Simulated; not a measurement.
# Ag2Cd2O8Li2, a composed functional: a self-consistent calculation at fixed positions

Program: an electronic-structure code (development build), plane waves with its own PAW datasets. The cell is a known structure type with other elements put in, then strained and with its atoms displaced. It was generated, and needn't be a real material.

## Input

Lengths are in Å, energies in eV and positions fractional. Keys for the starting density, mixing and convergence are left out.

```yaml
crystal:
  lattice:
    - [3.287812, 4.92504, -0.021302]
    - [2.758895, -4.579382, -0.137396]
    - [0.175892, -0.08409, -6.5685]
  atoms:
    - { symbol: Ag, position: [0.850505, 0.163795, 0.751781] }
    - { symbol: Ag, position: [0.133025, 0.852651, 0.230947] }
    - { symbol: Cd, position: [0.49945, 0.476446, 0.995386] }
    - { symbol: Cd, position: [0.499405, 0.496078, 0.494836] }
    - { symbol: O, position: [0.72921, 0.772142, 0.74826] }
    - { symbol: O, position: [0.267244, 0.218109, 0.260005] }
    - { symbol: O, position: [0.779207, 0.744831, 0.263294] }
    - { symbol: O, position: [0.223958, 0.286467, 0.755879] }
    - { symbol: O, position: [0.269042, 0.748808, 0.477217] }
    - { symbol: O, position: [0.75254, 0.294519, 0.964483] }
    - { symbol: O, position: [0.721039, 0.253261, 0.512892] }
    - { symbol: O, position: [0.261731, 0.720142, 0.050211] }
    - { symbol: Li, position: [0.181756, 0.834191, 0.761358] }
    - { symbol: Li, position: [0.85619, 0.163822, 0.251423] }
kpoints:
  mp_grid: { grid: [4, 4, 3], shift: [0.0, 0.0, 0.5] }
magnetization:
  spin_polarized: false
scf:
  occupations: { method: fermi_dirac }
  lower_state_search: "off"
hamiltonian:
  pseudopotentials: { kind: paw }
  xc:
    exchange: { pbe: { weight: 1.0, kappa: 1.298, mu: 0.12 } }
    correlation: pbesol
basis:
  ecutwfc: 420
```

## Result

- Free energy: -36285.2292 eV per cell, -2591.8021 eV per atom (its zero depends on the PAW datasets)
- Energy extrapolated to zero smearing: -36285.0417 eV per cell
- Valence electrons: 132
- k-points at the start of the run: 26
- Spin: not polarised

Electrons near each atom are the smooth valence density's integral over a sphere (radii in Å: Ag 1.40, Cd 1.40, O 0.95, Li 1.40). The spheres may overlap, only waves up to 11 Å⁻¹ are summed, and the values aren't ionic charges.

| Atom | Electrons |
|---|---|
| Ag 1 | 19.00 |
| Ag 2 | 19.33 |
| Cd 3 | 18.82 |
| Cd 4 | 18.80 |
| O 5 | 5.55 |
| O 6 | 5.65 |
| O 7 | 5.57 |
| O 8 | 5.53 |
| O 9 | 5.47 |
| O 10 | 5.63 |
| O 11 | 5.53 |
| O 12 | 5.64 |
| Li 13 | 2.74 |
| Li 14 | 2.88 |

Long-wave Fourier components of the smooth valence density, as its integral over the cell times exp(-iG·r), in electrons:

| h k l | d, Å | Re | Im |
|---|---|---|---|
| 0 0 1 | 6.560 | 1.28 | -0.75 |
| 1 0 0 | 5.356 | -13.0 | 0.60 |
| 0 1 0 | 4.831 | -15.7 | -3.45 |
| 1 -1 0 | 4.728 | 21.5 | -3.06 |
| 1 0 1 | 4.216 | -20.7 | -3.05 |
| 1 0 -1 | 4.084 | 25.6 | 0.04 |
| 0 1 1 | 4.005 | 23.5 | -3.37 |
| 1 -1 -1 | 3.890 | 28.0 | -0.17 |
| 0 1 -1 | 3.784 | -24.6 | 1.57 |
| 1 -1 1 | 3.783 | -28.9 | -5.72 |
| 0 0 2 | 3.280 | -2.82 | 0.67 |
| 1 1 0 | 3.006 | 54.5 | 2.05 |
| 2 -1 0 | 2.932 | -46.3 | -0.15 |
| 1 0 2 | 2.838 | -48.7 | -3.28 |

This state isn't known to be the ground state.
